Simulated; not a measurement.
# Ga3NMg2Nd3, RPBE +U: a self-consistent calculation at fixed positions

Program: an electronic-structure code (development build), plane waves with its own PAW datasets. The cell is a crystal's, with a point defect. It was generated, and needn't be a real material.

## Input

Lengths are in Å, energies in eV and positions fractional. Keys for the starting density, mixing and convergence are left out.

```yaml
crystal:
  lattice:
    - [3.714362, 6.387973, 0.001587]
    - [-3.685468, 6.37129, -0.006617]
    - [0.00497, -0.001759, 4.441249]
  atoms:
    - { symbol: Ga, position: [0.668164, 0.684119, 0.464456] }
    - { symbol: Ga, position: [0.320332, 0.335531, 0.499796] }
    - { symbol: "N", position: [0.761306, 0.229395, 0.489969] }
    - { symbol: Mg, position: [0.265684, 0.014451, 0.505113] }
    - { symbol: Mg, position: [0.002186, 0.746202, 0.514074] }
    - { symbol: Ga, position: [0.010943, 0.981551, 0.008983] }
    - { symbol: Nd, position: [0.42029, 0.581322, 0.972236] }
    - { symbol: Nd, position: [0.58549, 0.996881, 7.4e-05] }
    - { symbol: Nd, position: [0.00425, 0.420596, 0.002982] }
kpoints:
  mp_grid: { grid: [3, 3, 4], shift: [0.5, 0.5, 0.0] }
magnetization:
  spin_polarized: false
scf:
  occupations: { method: fermi_dirac }
hamiltonian:
  pseudopotentials: { kind: paw }
  xc: rpbe
  hubbard:
    projectors: all-electron-ortho-atomic
    sites: [{ species: Nd, l: f, u_eff: 4.09 }]
basis:
  ecutwfc: 420
```

## Result

- Free energy: -37616.9729 eV per cell, -4179.6637 eV per atom (its zero depends on the PAW datasets)
- Energy extrapolated to zero smearing: -37616.7753 eV per cell
- Valence electrons: 106
- k-points at the start of the run: 19
- Spin: not polarised

Electrons near each atom are the smooth valence density's integral over a sphere (radii in Å: Ga 1.40, N 1.02, Mg 1.40, Nd 1.40). The spheres may overlap, only waves up to 11 Å⁻¹ are summed, and the values aren't ionic charges.

| Atom | Electrons |
|---|---|
| Ga 1 | 12.06 |
| Ga 2 | 12.08 |
| N 3 | 4.27 |
| Mg 4 | 9.01 |
| Mg 5 | 8.99 |
| Ga 6 | 11.87 |
| Nd 7 | 11.52 |
| Nd 8 | 11.59 |
| Nd 9 | 11.57 |

Eigenvalues of the Hubbard occupation matrices (for one spin):

- Nd 7 4f: 0.00 0.00 0.00 0.00 0.01 0.72 0.98
- Nd 8 4f: 0.00 0.00 0.00 0.00 0.01 0.71 0.98
- Nd 9 4f: 0.00 0.00 0.00 0.01 0.01 0.71 0.98

Long-wave Fourier components of the smooth valence density, as its integral over the cell times exp(-iG·r), in electrons:

| h k l | d, Å | Re | Im |
|---|---|---|---|
| 1 0 0 | 6.414 | 0.86 | -5.64 |
| 0 1 0 | 6.389 | 1.63 | 6.00 |
| 1 1 0 | 6.380 | -7.86 | 1.69 |
| 0 0 1 | 4.441 | -2.97 | -0.84 |
| 1 -1 0 | 3.700 | 16.1 | 0.89 |
| 2 1 0 | 3.695 | 12.3 | -0.67 |
| 1 2 0 | 3.680 | 11.2 | 3.05 |
| 1 0 1 | 3.654 | 9.11 | 3.57 |
| 0 1 -1 | 3.651 | 4.61 | -1.47 |
| 1 0 -1 | 3.649 | 2.92 | 3.99 |
| 1 1 -1 | 3.646 | 15.0 | -2.17 |
| 1 1 1 | 3.644 | 10.5 | 1.92 |
| 0 1 1 | 3.643 | 5.48 | -2.59 |
| 2 0 0 | 3.207 | 9.22 | -0.93 |

This state isn't known to be the ground state.
